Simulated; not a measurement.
# Sr2InTaO6, r2SCAN: a self-consistent calculation at fixed positions

Program: an electronic-structure code (development build), plane waves with its own PAW datasets. The cell is strained, with displaced atoms. It was generated, and needn't be a real material.

## Input

Lengths are in Å, energies in eV and positions fractional. Keys for the starting density, mixing and convergence are left out.

```yaml
crystal:
  lattice:
    - [-2.875593, 2.840906, 4.014735]
    - [2.845201, -2.672135, 3.88269]
    - [2.927059, 2.723604, -3.895141]
  atoms:
    - { symbol: Sr, position: [0.242205, 0.739901, 0.509435] }
    - { symbol: Sr, position: [0.74154, 0.234463, 0.488102] }
    - { symbol: In, position: [0.98513, 0.987861, 0.987943] }
    - { symbol: Ta, position: [0.507926, 0.524294, 0.00467] }
    - { symbol: O, position: [0.233613, 0.276257, 0.024628] }
    - { symbol: O, position: [0.76491, 0.708493, 0.98447] }
    - { symbol: O, position: [0.198015, 0.23514, 0.479217] }
    - { symbol: O, position: [0.276965, 0.760011, 0.00504] }
    - { symbol: O, position: [0.813937, 0.757682, 0.507052] }
    - { symbol: O, position: [0.731299, 0.220219, 0.034593] }
kpoints:
  mp_grid: { grid: [4, 4, 5], shift: [0.0, 0.0, 0.0] }
magnetization:
  spin_polarized: false
scf:
  occupations: { method: fermi_dirac }
  lower_state_search: "off"
hamiltonian:
  pseudopotentials: { kind: paw }
  xc: r2scan
basis:
  ecutwfc: 500
```

## Result

- Free energy: -26089.3715 eV per cell, -2608.9371 eV per atom (its zero depends on the PAW datasets)
- Energy extrapolated to zero smearing: -26089.3715 eV per cell
- Valence electrons: 82
- k-points at the start of the run: 42
- Spin: not polarised

Electrons near each atom are the smooth valence density's integral over a sphere (radii in Å: Sr 1.40, In 1.40, Ta 1.40, O 0.95). The spheres may overlap, only waves up to 11 Å⁻¹ are summed, and the values aren't ionic charges.

| Atom | Electrons |
|---|---|
| Sr 1 | 8.07 |
| Sr 2 | 8.06 |
| In 3 | 12.52 |
| Ta 4 | 11.90 |
| O 5 | 5.78 |
| O 6 | 5.90 |
| O 7 | 5.77 |
| O 8 | 5.87 |
| O 9 | 5.82 |
| O 10 | 5.80 |

Long-wave Fourier components of the smooth valence density, as the integral over the cell of the density times exp(-iG·r), in electrons:

| h k l | d, Å | Re | Im |
|---|---|---|---|
| 1 0 -1 | 4.673 | -3.35 | 0.40 |
| 0 1 0 | 4.644 | 0.84 | 1.94 |
| 1 0 0 | 4.640 | 4.07 | 1.22 |
| 0 1 -1 | 4.456 | 3.04 | 1.37 |
| 0 0 1 | 4.042 | 15.6 | -1.71 |
| 1 -1 0 | 3.968 | 14.7 | 1.28 |
| 1 1 -1 | 3.946 | 14.2 | -1.92 |
| 1 -1 -1 | 2.886 | 12.7 | 0.54 |
| 1 1 0 | 2.862 | 13.4 | 1.14 |
| 2 0 -1 | 2.849 | 12.3 | -0.58 |
| 1 1 -2 | 2.787 | 11.8 | 2.36 |
| 1 -1 1 | 2.780 | 13.3 | 2.30 |
| 0 2 -1 | 2.750 | 13.3 | -2.80 |
| 0 1 1 | 2.463 | -2.87 | 1.72 |

This state isn't known to be the ground state.
